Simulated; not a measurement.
# Al4Se6, a composed functional: a self-consistent calculation at fixed positions

Program: an electronic-structure code (development build), plane waves with its own PAW datasets. The cell is a crystal's, with a point defect. It was generated, and needn't be a real material.

## Input

Lengths are in Å, energies in eV and positions fractional. Keys for the starting density, mixing and convergence are left out.

```yaml
crystal:
  lattice:
    - [-0.067468, 6.495646, 0.210621]
    - [5.971368, -3.306369, -0.163859]
    - [3.90707, -0.234063, -6.076651]
  atoms:
    - { symbol: Al, position: [0.745202, 0.358241, 0.990207] }
    - { symbol: Se, position: [0.59294, 0.321783, 0.498545] }
    - { symbol: Se, position: [0.086082, 0.022848, 0.995516] }
    - { symbol: Se, position: [0.921694, 0.987654, 0.524139] }
    - { symbol: Se, position: [0.393742, 0.644931, 0.023257] }
    - { symbol: Se, position: [0.261072, 0.69383, 0.489875] }
    - { symbol: Al, position: [0.455764, 0.094321, 0.843636] }
    - { symbol: Al, position: [0.621162, 0.087224, 0.369936] }
    - { symbol: Al, position: [0.137193, 0.417553, 0.859055] }
    - { symbol: Se, position: [0.308997, 0.411612, 0.388348] }
kpoints:
  mp_grid: { grid: [4, 4, 3], shift: [0.5, 0.0, 0.5] }
magnetization:
  spin_polarized: false
scf:
  occupations: { method: fermi_dirac }
  lower_state_search: "off"
hamiltonian:
  pseudopotentials: { kind: paw }
  xc: { exchange: rpbe, correlation: lda }
total_charge: -2
basis:
  ecutwfc: 420
```

## Result

- Free energy: -35275.6789 eV per cell, -3527.5679 eV per atom (its zero depends on the PAW datasets)
- Energy extrapolated to zero smearing: -35275.6032 eV per cell
- Valence electrons: 110
- k-points at the start of the run: 24
- Spin: not polarised

Electrons near each atom are the smooth valence density's integral over a sphere (radii in Å: Al 1.40, Se 1.40). The spheres may overlap, only waves up to 11 Å⁻¹ are summed, and the values aren't ionic charges.

| Atom | Electrons |
|---|---|
| Al 1 | 2.35 |
| Se 2 | 15.69 |
| Se 3 | 15.36 |
| Se 4 | 15.22 |
| Se 5 | 15.49 |
| Se 6 | 15.50 |
| Al 7 | 2.71 |
| Al 8 | 2.69 |
| Al 9 | 2.75 |
| Se 10 | 15.60 |

Long-wave Fourier components of the smooth valence density, as its integral over the cell times exp(-iG·r), in electrons:

| h k l | d, Å | Re | Im |
|---|---|---|---|
| 0 0 1 | 6.028 | -22.1 | -7.86 |
| 0 1 1 | 5.641 | 7.60 | 21.4 |
| 1 0 0 | 5.474 | -6.06 | -27.2 |
| 1 -1 0 | 5.383 | 17.4 | 13.9 |
| 1 -1 -1 | 4.977 | -1.77 | 7.41 |
| 0 1 0 | 4.962 | -2.94 | -0.69 |
| 1 0 1 | 4.671 | -3.21 | 1.32 |
| 1 0 -1 | 3.629 | 13.7 | -11.9 |
| 0 1 2 | 3.598 | 14.2 | -3.50 |
| 1 -1 1 | 3.457 | 10.6 | -0.03 |
| 1 -2 -1 | 3.410 | 1.13 | -34.3 |
| 1 1 1 | 3.348 | -2.68 | -35.4 |
| 2 -1 0 | 3.242 | 38.7 | -1.29 |
| 1 -1 -2 | 3.143 | 12.0 | 1.13 |

This state isn't known to be the ground state.
